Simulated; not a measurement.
# Er2BrCl5, PBE +U: a self-consistent calculation at fixed positions

Program: an electronic-structure code (development build), plane waves with its own PAW datasets. The cell is a crystal's, with a point defect. It was generated, and needn't be a real material.

## Input

Lengths are in Å, energies in eV and positions fractional. Keys for the starting density, mixing and convergence are left out.

```yaml
crystal:
  lattice:
    - [3.444241, 6.010932, -0.017728]
    - [3.4928, -6.039061, -0.045817]
    - [2.348195, -0.023419, -5.980572]
  atoms:
    - { symbol: Er, position: [0.146778, 0.836565, 0.997613] }
    - { symbol: Er, position: [0.832294, 0.166392, 0.00635] }
    - { symbol: Br, position: [0.229659, 0.222956, 0.74521] }
    - { symbol: Cl, position: [0.779164, 0.770023, 0.256173] }
    - { symbol: Cl, position: [0.431685, 0.063029, 0.231968] }
    - { symbol: Cl, position: [0.920376, 0.558607, 0.751853] }
    - { symbol: Cl, position: [0.582106, 0.944939, 0.741201] }
    - { symbol: Cl, position: [0.054551, 0.427973, 0.231479] }
kpoints:
  mp_grid: { grid: [3, 3, 3], shift: [0.5, 0.0, 0.5] }
magnetization:
  spin_polarized: true
scf:
  occupations: { method: fermi_dirac, width: 0.0187 }
hamiltonian:
  pseudopotentials: { kind: paw }
  xc: pbe
  hubbard:
    projectors: all-electron-ortho-atomic
    sites: [{ species: Er, l: f, u_eff: 7.01 }]
basis:
  ecutwfc: 420
```

## Result

- Free energy: -32370.7749 eV per cell, -4046.3469 eV per atom (its zero depends on the PAW datasets)
- Energy extrapolated to zero smearing: -32370.7749 eV per cell
- Valence electrons: 86
- k-points at the start of the run: 14
- Spin: collinear
- Total spin moment of the cell: about 0.0 μB

Electrons near each atom are the smooth valence density's integral over a sphere (radii in Å: Er 1.40, Br 1.40, Cl 1.28). The spheres may overlap, only waves up to 11 Å⁻¹ are summed, and the values aren't ionic charges. The spin moments are the program's own, from other spheres that don't overlap.

| Atom | Electrons | Spin moment, μB |
|---|---|---|
| Er 1 | 19.77 | -2.98 |
| Er 2 | 19.76 | 2.98 |
| Br 3 | 6.19 | 0.00 |
| Cl 4 | 6.25 | 0.00 |
| Cl 5 | 6.26 | 0.00 |
| Cl 6 | 6.23 | 0.00 |
| Cl 7 | 6.21 | 0.00 |
| Cl 8 | 6.26 | 0.00 |

Long-wave Fourier components of the smooth valence density, as its integral over the cell times exp(-iG·r), in electrons:

| h k l | d, Å | Re | Im |
|---|---|---|---|
| 1 -1 0 | 6.025 | -21.0 | -1.97 |
| 0 0 1 | 5.959 | 38.8 | -0.64 |
| 0 1 0 | 5.689 | 21.0 | -0.55 |
| 1 0 0 | 5.662 | 22.6 | 2.95 |
| 0 1 1 | 5.037 | 19.3 | -0.94 |
| 1 0 1 | 5.001 | 22.0 | -0.05 |
| 1 -1 -1 | 4.246 | -16.5 | -1.50 |
| 1 -1 1 | 4.227 | -15.2 | -1.26 |
| 0 1 -1 | 3.565 | 15.1 | -0.58 |
| 1 0 -1 | 3.564 | 16.3 | 1.19 |
| 1 -2 0 | 3.416 | -29.7 | -3.34 |
| 1 1 1 | 3.414 | 31.8 | 1.77 |
| 2 -1 0 | 3.398 | -29.3 | -4.26 |
| 1 -2 -1 | 3.262 | -7.98 | -4.35 |

This state isn't known to be the ground state. An open f shell has many self-consistent states, and a run often ends in a higher one.
